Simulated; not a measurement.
# Al2K2O4, PBEsol: a self-consistent calculation at fixed positions

Program: an electronic-structure code (development build), plane waves with its own PAW datasets. The cell is strained, with displaced atoms. It was generated, and needn't be a real material.

## Input

Lengths are in Å, energies in eV and positions fractional. Keys for the starting density, mixing and convergence are left out.

```yaml
crystal:
  lattice:
    - [-0.015323, 4.035782, 3.968434]
    - [3.911156, -0.008666, 3.961777]
    - [3.871944, 3.989913, 0.030546]
  atoms:
    - { symbol: Al, position: [0.141906, 0.114346, 0.100551] }
    - { symbol: Al, position: [0.896361, 0.860177, 0.869903] }
    - { symbol: K, position: [0.357695, 0.373588, 0.357198] }
    - { symbol: K, position: [0.614277, 0.645845, 0.625322] }
    - { symbol: O, position: [0.998312, 0.027406, 0.986727] }
    - { symbol: O, position: [0.493334, 0.987558, 0.016308] }
    - { symbol: O, position: [0.004277, 0.010618, 0.463016] }
    - { symbol: O, position: [0.986714, 0.495781, 0.00397] }
kpoints:
  mp_grid: { grid: [4, 4, 4], shift: [0.0, 0.5, 0.5] }
magnetization:
  spin_polarized: false
scf:
  occupations: { method: fermi_dirac }
  lower_state_search: "off"
hamiltonian:
  pseudopotentials: { kind: paw }
  xc: pbesol
basis:
  ecutwfc: 420
```

## Result

- Free energy: -6333.2194 eV per cell, -791.6524 eV per atom (its zero depends on the PAW datasets)
- Energy extrapolated to zero smearing: -6333.2194 eV per cell
- Valence electrons: 48
- k-points at the start of the run: 32
- Spin: not polarised

Electrons near each atom are the smooth valence density's integral over a sphere (radii in Å: Al 1.40, K 1.40, O 0.95). The spheres may overlap, only waves up to 11 Å⁻¹ are summed, and the values aren't ionic charges.

| Atom | Electrons |
|---|---|
| Al 1 | 6.17 |
| Al 2 | 4.26 |
| K 3 | 7.81 |
| K 4 | 7.81 |
| O 5 | 5.87 |
| O 6 | 5.82 |
| O 7 | 5.81 |
| O 8 | 5.82 |

Long-wave Fourier components of the smooth valence density, as the integral over the cell of the density times exp(-iG·r), in electrons:

| h k l | d, Å | Re | Im |
|---|---|---|---|
| 1 0 0 | 4.592 | 3.78 | -0.92 |
| 0 1 0 | 4.582 | 4.13 | -0.36 |
| 1 1 1 | 4.569 | -2.16 | -1.01 |
| 0 0 1 | 4.522 | 4.26 | -1.85 |
| 1 0 1 | 4.017 | -0.76 | -0.10 |
| 1 1 0 | 3.950 | -1.13 | -2.62 |
| 0 1 1 | 3.899 | -1.43 | -1.46 |
| 2 1 1 | 2.830 | -9.76 | -2.81 |
| 1 -1 0 | 2.817 | 9.90 | 2.11 |
| 0 1 -1 | 2.803 | 9.96 | -0.32 |
| 1 2 1 | 2.783 | -9.79 | -1.65 |
| 1 1 2 | 2.779 | -9.87 | 0.39 |
| 1 0 -1 | 2.766 | 10.0 | 0.80 |
| 2 0 1 | 2.426 | 13.7 | 1.66 |

This state isn't known to be the ground state.
